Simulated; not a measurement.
# CaPd5, a composed functional: a self-consistent calculation at fixed positions

Program: an electronic-structure code (development build), plane waves with its own PAW datasets. The cell is a slab in vacuum. It was generated, and needn't be a real material.

## Input

Lengths are in Å, energies in eV and positions fractional. Keys for the starting density, mixing and convergence are left out.

```yaml
crystal:
  lattice:
    - [5.143776, 0.0, 0.0]
    - [-2.549099, 6.049892, 0.0]
    - [0.0, 0.0, 19.11407608]
  atoms:
    - { symbol: Ca, position: [0.197664, 0.401354, 0.55306556] }
    - { symbol: Pd, position: [0.683331, 0.8938, 0.55530155] }
    - { symbol: Pd, position: [0.565751, 0.149744, 0.47448842] }
    - { symbol: Pd, position: [0.200154, 0.900035, 0.55303303] }
    - { symbol: Pd, position: [0.378811, 0.72668, 0.44469845] }
    - { symbol: Pd, position: [0.766599, 0.560606, 0.50288426] }
kpoints:
  mp_grid: { grid: [4, 3, 1], shift: [0.0, 0.5, 0.0] }
magnetization:
  spin_polarized: false
scf:
  occupations: { method: fermi_dirac }
  lower_state_search: "off"
hamiltonian:
  pseudopotentials: { kind: paw }
  xc: { exchange: r2scan, correlation: pbe }
efield:
  axis: 3
  dipole_correction: true
  amplitude: 0.213
basis:
  ecutwfc: 500
```

## Result

- Free energy: -36743.5863 eV per cell, -6123.9311 eV per atom (its zero depends on the PAW datasets)
- Energy extrapolated to zero smearing: -36743.4788 eV per cell
- Valence electrons: 100
- k-points at the start of the run: 7
- Spin: not polarised

Electrons near each atom are the smooth valence density's integral over a sphere (radii in Å: Ca 1.40, Pd 1.40). The spheres may overlap, only waves up to 11 Å⁻¹ are summed, and the values aren't ionic charges.

| Atom | Electrons |
|---|---|
| Ca 1 | 8.37 |
| Pd 2 | 17.37 |
| Pd 3 | 17.32 |
| Pd 4 | 17.36 |
| Pd 5 | 17.21 |
| Pd 6 | 17.31 |

Long-wave Fourier components of the smooth valence density, as its integral over the cell times exp(-iG·r), in electrons:

| h k l | d, Å | Re | Im |
|---|---|---|---|
| 0 0 1 | 19.114 | -94.9 | 6.42 |
| 0 0 2 | 9.557 | 80.8 | -11.4 |
| 0 0 3 | 6.371 | -60.6 | 14.1 |
| 0 1 0 | 6.050 | 11.3 | 23.6 |
| 0 1 1 | 5.768 | -11.8 | -16.3 |
| 0 1 -1 | 5.768 | -8.28 | -27.1 |
| 0 1 2 | 5.112 | 10.0 | 6.85 |
| 0 1 -2 | 5.112 | 3.29 | 26.2 |
| 0 0 4 | 4.779 | 38.1 | -14.1 |
| 1 0 0 | 4.740 | -22.1 | 3.13 |
| 1 -1 0 | 4.727 | -16.3 | -2.50 |
| 1 0 1 | 4.601 | 20.5 | 2.00 |
| 1 0 -1 | 4.601 | 21.7 | -9.90 |
| 1 -1 1 | 4.589 | 16.2 | 8.88 |

This state isn't known to be the ground state.
